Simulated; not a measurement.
# Ca2Ni2Ga4, ωPBEh: a self-consistent calculation at fixed positions

Program: an electronic-structure code (development build), plane waves with its own PAW datasets. The cell is strained, with displaced atoms. It was generated, and needn't be a real material.

## Input

Lengths are in Å, energies in eV and positions fractional. Keys for the starting density, mixing and convergence are left out.

```yaml
crystal:
  lattice:
    - [4.162116, -0.077214, 0.02667]
    - [2.179663, -5.386192, 0.037455]
    - [-0.045739, 0.032392, -7.134256]
  atoms:
    - { symbol: Ca, position: [0.437821, 0.108137, 0.249274] }
    - { symbol: Ca, position: [0.557157, 0.882121, 0.751781] }
    - { symbol: Ni, position: [0.277292, 0.431873, 0.748336] }
    - { symbol: Ni, position: [0.725287, 0.564713, 0.251848] }
    - { symbol: Ga, position: [0.158681, 0.676241, 0.445878] }
    - { symbol: Ga, position: [0.848226, 0.315192, 0.948909] }
    - { symbol: Ga, position: [0.844476, 0.32048, 0.551578] }
    - { symbol: Ga, position: [0.160079, 0.681877, 0.052144] }
kpoints:
  mp_grid: { grid: [3, 2, 2], shift: [0, 0, 0] }
magnetization:
  spin_polarized: false
scf:
  occupations: { method: fermi_dirac }
hamiltonian:
  pseudopotentials: { kind: paw }
  xc: wpbeh
basis:
  ecutwfc: 420
```

## Result

The hybrid ran on the mesh above. Its free energy and density were then corrected to a 5×4×3 mesh, by adding the change that a PBE run showed between the two meshes.

- Free energy: -30450.9856 eV per cell, -3806.3732 eV per atom (its zero depends on the PAW datasets)
- Valence electrons: 108
- k-points at the start of the run: 8
- Spin: not polarised

Electrons near each atom are the smooth valence density's integral over a sphere (radii in Å: Ca 1.40, Ni 1.38, Ga 1.40). The spheres may overlap, only waves up to 11 Å⁻¹ are summed, and the values aren't ionic charges.

| Atom | Electrons |
|---|---|
| Ca 1 | 8.39 |
| Ca 2 | 8.40 |
| Ni 3 | 17.74 |
| Ni 4 | 17.76 |
| Ga 5 | 11.98 |
| Ga 6 | 11.96 |
| Ga 7 | 11.97 |
| Ga 8 | 11.97 |

Long-wave Fourier components of the smooth valence density, as its integral over the cell times exp(-iG·r), in electrons:

| h k l | d, Å | Re | Im |
|---|---|---|---|
| 0 0 1 | 7.134 | -0.18 | -0.26 |
| 0 1 0 | 5.345 | -37.3 | -0.14 |
| 0 1 -1 | 4.295 | -14.8 | 0.01 |
| 0 1 1 | 4.260 | 16.8 | 0.14 |
| 1 1 0 | 3.926 | 1.09 | -0.80 |
| 1 0 0 | 3.829 | 5.41 | -0.57 |
| 0 0 2 | 3.567 | -10.9 | 0.27 |
| 1 1 -1 | 3.462 | 13.9 | -0.07 |
| 1 1 1 | 3.418 | -13.0 | -0.22 |
| 1 0 -1 | 3.386 | -13.6 | 0.03 |
| 1 0 1 | 3.362 | 13.8 | -0.43 |
| 0 1 -2 | 2.979 | 4.89 | -0.28 |
| 0 1 2 | 2.955 | 4.10 | -0.38 |
| 1 2 0 | 2.757 | -23.2 | -0.23 |

This state isn't known to be the ground state.
